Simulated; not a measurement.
# CeCuSn3, PBE: a self-consistent calculation at fixed positions

Program: an electronic-structure code (development build), plane waves with its own PAW datasets. The cell is a known structure type with other elements put in, then strained and with its atoms displaced. It was generated, and needn't be a real material.

## Input

Lengths are in Å, energies in eV and positions fractional. Keys for the starting density, mixing and convergence are left out.

```yaml
crystal:
  lattice:
    - [0.000223, 4.478352, 6.2e-05]
    - [4.478648, 0.000223, 7.3e-05]
    - [2.239346, 2.239211, -5.500556]
  atoms:
    - { symbol: Ce, position: [0.133055, 0.163744, 0.707859] }
    - { symbol: Cu, position: [0.50882, 0.512361, 0.989609] }
    - { symbol: Sn, position: [0.975903, 0.385299, 0.225829] }
    - { symbol: Sn, position: [0.414726, 0.856304, 0.199435] }
    - { symbol: Sn, position: [0.802725, 0.76794, 0.4666] }
kpoints:
  mp_grid: { grid: [4, 4, 3], shift: [0.5, 0.5, 0.0] }
magnetization:
  spin_polarized: false
scf:
  occupations: { method: fermi_dirac }
  lower_state_search: "off"
hamiltonian:
  pseudopotentials: { kind: paw }
  xc: pbe
basis:
  ecutwfc: 420
```

## Result

- Free energy: -31271.6065 eV per cell, -6254.3213 eV per atom (its zero depends on the PAW datasets)
- Energy extrapolated to zero smearing: -31271.4525 eV per cell
- Valence electrons: 73
- k-points at the start of the run: 24
- Spin: not polarised

Electrons near each atom are the smooth valence density's integral over a sphere (radii in Å: Ce 1.40, Cu 1.40, Sn 1.40). The spheres may overlap, only waves up to 11 Å⁻¹ are summed, and the values aren't ionic charges.

| Atom | Electrons |
|---|---|
| Ce 1 | 9.33 |
| Cu 2 | 18.90 |
| Sn 3 | 12.69 |
| Sn 4 | 12.63 |
| Sn 5 | 12.67 |

Long-wave Fourier components of the smooth valence density, as its integral over the cell times exp(-iG·r), in electrons:

| h k l | d, Å | Re | Im |
|---|---|---|---|
| 0 0 1 | 5.501 | 9.12 | -15.4 |
| 0 1 0 | 4.148 | -13.0 | 6.77 |
| 0 1 1 | 4.148 | -8.79 | -1.90 |
| 1 0 0 | 4.148 | -6.99 | 1.76 |
| 1 0 1 | 4.148 | -18.6 | -7.51 |
| 1 1 1 | 3.167 | 12.5 | -0.25 |
| 1 -1 0 | 3.167 | 13.0 | 7.19 |
| 0 1 -1 | 2.837 | -20.5 | -6.53 |
| 1 0 -1 | 2.837 | -20.1 | -6.68 |
| 0 1 2 | 2.837 | -16.4 | 7.53 |
| 1 0 2 | 2.837 | -22.7 | 11.6 |
| 0 0 2 | 2.750 | 4.21 | -3.78 |
| 1 1 0 | 2.745 | 0.06 | -15.5 |
| 1 1 2 | 2.744 | 4.77 | 17.4 |

This state isn't known to be the ground state.
